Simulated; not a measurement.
# Co2S2Ge2, r2SCAN with spin-orbit coupling: a self-consistent calculation at fixed positions

Program: an electronic-structure code (development build), plane waves with its own PAW datasets. The cell is a known structure type with other elements put in, at an estimated volume. It was generated, and needn't be a real material.

## Input

Lengths are in Å, energies in eV and positions fractional. Keys for the starting density, mixing and convergence are left out.

```yaml
crystal:
  lattice:
    - [3.433338, 0.0, 0.0]
    - [0.0, 3.433338, 0.0]
    - [0.0, 0.0, 7.662477]
  atoms:
    - { symbol: Co, position: [0.0, 0.5, 0.263], spin: 3, spin_axis: [0.0, 0.0, 1.0] }
    - { symbol: Co, position: [0.5, 0.0, 0.737], spin: -3, spin_axis: [0.0, 0.0, 1.0] }
    - { symbol: S, position: [0.0, 0.5, 0.62] }
    - { symbol: S, position: [0.5, 0.0, 0.38] }
    - { symbol: Ge, position: [0.0, 0.0, 0.0] }
    - { symbol: Ge, position: [0.5, 0.5, 0.0] }
kpoints:
  mp_grid: { grid: [5, 5, 3], shift: [0.0, 0.0, 0.5] }
magnetization:
  noncollinear: true
  spin_orbit: true
scf:
  occupations: { method: fermi_dirac }
hamiltonian:
  pseudopotentials: { kind: paw_fr }
  xc: r2scan
basis:
  ecutwfc: 500
```

## Result

- Free energy: -20669.4485 eV per cell, -3444.9081 eV per atom (its zero depends on the PAW datasets)
- Energy extrapolated to zero smearing: -20669.3683 eV per cell
- Valence electrons: 74
- k-points at the start of the run: 13
- Spin: spinor wavefunctions
- Total spin moment of the cell: about (0.0, 0.0, 0.0) μB

Electrons near each atom are the smooth valence density's integral over a sphere (radii in Å: Co 1.39, S 1.32, Ge 1.40). The spheres may overlap, only waves up to 11 Å⁻¹ are summed, and the values aren't ionic charges. The spin moments are the program's own, under a smooth weight round each atom that overlaps its neighbours', so an atom can show some of a neighbour's spin and they needn't add up to the total.

| Atom | Electrons | Spin moment (x, y, z), μB |
|---|---|---|
| Co 1 | 16.38 | 0.00, 0.00, 1.86 |
| Co 2 | 16.38 | 0.00, 0.00, -1.86 |
| S 3 | 5.24 | 0.00, 0.00, -0.08 |
| S 4 | 5.24 | 0.00, 0.00, 0.08 |
| Ge 5 | 13.41 | 0.00, 0.00, 0.00 |
| Ge 6 | 13.41 | 0.00, 0.00, 0.00 |

Long-wave Fourier components of the smooth valence density, as its integral over the cell times exp(-iG·r), in electrons:

| h k l | d, Å | Re | Im |
|---|---|---|---|
| 0 0 1 | 7.662 | 15.7 | 0.00 |
| 0 0 2 | 3.831 | -5.25 | 0.00 |
| 0 1 1 | 3.133 | 0.00 | 21.7 |
| 0 1 -1 | 3.133 | 0.00 | -21.7 |
| 1 0 1 | 3.133 | 0.00 | -21.7 |
| 1 0 -1 | 3.133 | 0.00 | 21.7 |
| 0 1 2 | 2.557 | 0.00 | 0.14 |
| 0 1 -2 | 2.557 | 0.00 | -0.14 |
| 1 0 2 | 2.557 | 0.00 | -0.14 |
| 1 0 -2 | 2.557 | 0.00 | 0.14 |
| 0 0 3 | 2.554 | 25.4 | 0.00 |
| 1 1 0 | 2.428 | -8.46 | 0.00 |
| 1 -1 0 | 2.428 | -8.46 | 0.00 |
| 1 1 1 | 2.314 | 20.1 | 0.00 |

This state isn't known to be the ground state.
